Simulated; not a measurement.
# Cr2O2S4Hg2, PBE: a self-consistent calculation at fixed positions

Program: an electronic-structure code (development build), plane waves with its own PAW datasets. The cell is disordered. It was generated, and needn't be a real material.

## Input

Lengths are in Å, energies in eV and positions fractional. Keys for the starting density, mixing and convergence are left out.

```yaml
crystal:
  lattice:
    - [5.267672, 1.298501, -0.259025]
    - [-0.142025, 6.178349, 0.724042]
    - [0.963675, 0.678996, 5.401858]
  atoms:
    - { symbol: Cr, position: [0.877458, 0.389088, 0.730373] }
    - { symbol: Cr, position: [0.492142, 0.613792, 0.386786] }
    - { symbol: O, position: [0.967741, 0.571498, 0.056417] }
    - { symbol: O, position: [0.603874, 0.913798, 0.53499] }
    - { symbol: S, position: [0.024899, 0.094782, 0.154943] }
    - { symbol: S, position: [0.721801, 0.914686, 0.000789] }
    - { symbol: Hg, position: [0.310349, 0.786837, 0.897218] }
    - { symbol: Hg, position: [0.426797, 0.299477, 0.100025] }
    - { symbol: S, position: [0.380384, 0.21049, 0.658984] }
    - { symbol: S, position: [0.012993, 0.804471, 0.549832] }
kpoints:
  mp_grid: { grid: [4, 3, 4], shift: [0.0, 0.0, 0.0] }
magnetization:
  spin_polarized: false
scf:
  occupations: { method: fermi_dirac, width: 0.0149 }
  lower_state_search: "off"
hamiltonian:
  pseudopotentials: { kind: paw }
  xc: pbe
basis:
  ecutwfc: 420
```

## Result

- Free energy: -39112.0391 eV per cell, -3911.2039 eV per atom (its zero depends on the PAW datasets)
- Energy extrapolated to zero smearing: -39112.0338 eV per cell
- Valence electrons: 104
- k-points at the start of the run: 26
- Spin: not polarised

Electrons near each atom are the smooth valence density's integral over a sphere (radii in Å: Cr 1.40, O 0.95, S 1.32, Hg 1.40). The spheres may overlap, only waves up to 11 Å⁻¹ are summed, and the values aren't ionic charges.

| Atom | Electrons |
|---|---|
| Cr 1 | 12.69 |
| Cr 2 | 12.76 |
| O 3 | 5.35 |
| O 4 | 5.41 |
| S 5 | 5.14 |
| S 6 | 5.08 |
| Hg 7 | 18.58 |
| Hg 8 | 18.57 |
| S 9 | 5.13 |
| S 10 | 5.09 |

Long-wave Fourier components of the smooth valence density, as its integral over the cell times exp(-iG·r), in electrons:

| h k l | d, Å | Re | Im |
|---|---|---|---|
| 0 1 0 | 5.952 | -9.51 | 5.47 |
| 0 0 1 | 5.347 | 16.8 | 4.98 |
| 1 0 0 | 5.279 | -18.8 | -10.8 |
| 0 1 1 | 4.463 | -4.44 | -2.81 |
| 1 1 0 | 4.362 | 6.57 | -3.62 |
| 1 0 1 | 3.979 | -2.02 | -1.56 |
| 1 1 1 | 3.868 | 17.0 | 7.43 |
| 1 -1 0 | 3.636 | -6.07 | -1.77 |
| 0 1 -1 | 3.623 | 5.68 | -8.26 |
| 1 0 -1 | 3.568 | 2.01 | -25.7 |
| 1 -1 -1 | 3.081 | -8.04 | 15.7 |
| 1 1 -1 | 3.040 | -12.9 | 9.24 |
| 0 2 0 | 2.976 | -15.3 | 13.4 |
| 1 -1 1 | 2.937 | -7.34 | -35.7 |

This state isn't known to be the ground state.
